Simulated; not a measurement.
# Rb, a composed functional: a self-consistent calculation at fixed positions

Program: an electronic-structure code (development build), plane waves with its own PAW datasets. The cell is a known structure type with other elements put in, at an estimated volume. It was generated, and needn't be a real material.

## Input

Lengths are in Å, energies in eV and positions fractional. Keys for the starting density, mixing and convergence are left out.

```yaml
crystal:
  lattice:
    - [-2.393384, 2.393384, 1.974466]
    - [2.393384, -2.393384, 1.974466]
    - [2.393384, 2.393384, -1.974466]
  atoms:
    - { symbol: Rb, position: [0.0, 0.0, 0.0] }
kpoints:
  mp_grid: { grid: [6, 6, 5], shift: [0.0, 0.0, 0.0] }
magnetization:
  spin_polarized: false
scf:
  occupations: { method: fermi_dirac }
  lower_state_search: "off"
hamiltonian:
  pseudopotentials: { kind: paw }
  xc: { exchange: rpw86, correlation: lyp }
basis:
  ecutwfc: 420
```

## Result

- Free energy: -3302.9273 eV per cell, -3302.9273 eV per atom (its zero depends on the PAW datasets)
- Energy extrapolated to zero smearing: -3302.9063 eV per cell
- Valence electrons: 9
- k-points at the start of the run: 55
- Spin: not polarised

Electrons near each atom are the smooth valence density's integral over a sphere (radii in Å: Rb 1.40). The spheres may overlap, only waves up to 11 Å⁻¹ are summed, and the values aren't ionic charges.

| Atom | Electrons |
|---|---|
| Rb 1 | 7.48 |

Long-wave Fourier components of the smooth valence density, as its integral over the cell times exp(-iG·r), in electrons:

| h k l | d, Å | Re | Im |
|---|---|---|---|
| 0 0 1 | 3.385 | 4.72 | 0.00 |
| 1 -1 0 | 3.385 | 4.72 | 0.00 |
| 0 1 0 | 3.046 | 4.21 | 0.00 |
| 0 1 -1 | 3.046 | 4.21 | 0.00 |
| 1 0 0 | 3.046 | 4.21 | 0.00 |
| 1 0 -1 | 3.046 | 4.21 | 0.00 |
| 1 -1 1 | 2.393 | 2.88 | 0.00 |
| 1 -1 -1 | 2.393 | 2.88 | 0.00 |
| 1 1 -1 | 1.974 | 1.76 | 0.00 |
| 1 0 1 | 1.882 | 1.50 | 0.00 |
| 0 1 1 | 1.882 | 1.50 | 0.00 |
| 0 1 -2 | 1.882 | 1.50 | 0.00 |
| 1 0 -2 | 1.882 | 1.50 | 0.00 |
| 1 -2 1 | 1.882 | 1.50 | 0.00 |

This state isn't known to be the ground state.
